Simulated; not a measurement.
# MoKRb2F6, a composed functional: a self-consistent calculation at fixed positions

Program: an electronic-structure code (development build), plane waves with its own PAW datasets. The cell is strained, with displaced atoms. It was generated, and needn't be a real material.

## Input

Lengths are in Å, energies in eV and positions fractional. Keys for the starting density, mixing and convergence are left out.

```yaml
crystal:
  lattice:
    - [-0.007124, 4.275549, 4.282941]
    - [4.277412, -0.003333, 4.27915]
    - [4.276248, 4.270594, -0.002169]
  atoms:
    - { symbol: Mo, position: [0.999531, 0.999357, 0.980072] }
    - { symbol: K, position: [0.502199, 0.52828, 0.452992] }
    - { symbol: Rb, position: [0.246751, 0.248707, 0.236445] }
    - { symbol: Rb, position: [0.759443, 0.749924, 0.739529] }
    - { symbol: F, position: [0.784443, 0.222086, 0.222365] }
    - { symbol: F, position: [0.231126, 0.753125, 0.225845] }
    - { symbol: F, position: [0.22654, 0.767097, 0.764304] }
    - { symbol: F, position: [0.765672, 0.224492, 0.755687] }
    - { symbol: F, position: [0.251186, 0.247938, 0.759176] }
    - { symbol: F, position: [0.767601, 0.741346, 0.215609] }
kpoints:
  mp_grid: { grid: [2, 2, 2], shift: [0, 0, 0] }
magnetization:
  spin_polarized: false
scf:
  occupations: { method: fermi_dirac, width: 0.0153 }
hamiltonian:
  pseudopotentials: { kind: paw }
  xc:
    exchange: pbe
    correlation: pbe
    exx: { coeff: 0.197, omega: 0.219 }
basis:
  ecutwfc: 420
```

## Result

The hybrid ran on the mesh above. Its free energy and density were then corrected to a 4×4×4 mesh, by adding the change that a PBE run showed between the two meshes.

- Free energy: -17890.0193 eV per cell, -1789.0019 eV per atom (its zero depends on the PAW datasets)
- Valence electrons: 83
- k-points at the start of the run: 8
- Spin: not polarised

Electrons near each atom are the smooth valence density's integral over a sphere (radii in Å: Mo 1.40, K 1.40, Rb 1.40, F 0.96). The spheres may overlap, only waves up to 11 Å⁻¹ are summed, and the values aren't ionic charges.

| Atom | Electrons |
|---|---|
| Mo 1 | 13.05 |
| K 2 | 8.31 |
| Rb 3 | 7.47 |
| Rb 4 | 7.47 |
| F 5 | 6.78 |
| F 6 | 6.79 |
| F 7 | 6.80 |
| F 8 | 6.79 |
| F 9 | 6.75 |
| F 10 | 6.79 |

Long-wave Fourier components of the smooth valence density, as its integral over the cell times exp(-iG·r), in electrons:

| h k l | d, Å | Re | Im |
|---|---|---|---|
| 1 0 0 | 4.947 | 8.68 | -0.01 |
| 0 1 0 | 4.941 | 6.60 | 1.38 |
| 0 0 1 | 4.939 | 8.76 | -0.41 |
| 1 1 1 | 4.936 | 4.21 | 0.77 |
| 1 1 0 | 4.282 | 17.1 | 0.34 |
| 0 1 1 | 4.280 | 17.8 | 3.25 |
| 1 0 1 | 4.275 | 17.4 | 1.93 |
| 1 0 -1 | 3.029 | 10.7 | -1.52 |
| 1 -1 0 | 3.028 | 11.0 | 0.98 |
| 2 1 1 | 3.026 | 10.3 | 0.36 |
| 1 2 1 | 3.025 | 10.4 | 1.75 |
| 0 1 -1 | 3.025 | 9.69 | -3.57 |
| 1 1 2 | 3.022 | 9.87 | 3.53 |
| 2 1 0 | 2.583 | 4.14 | 1.06 |

This state isn't known to be the ground state.
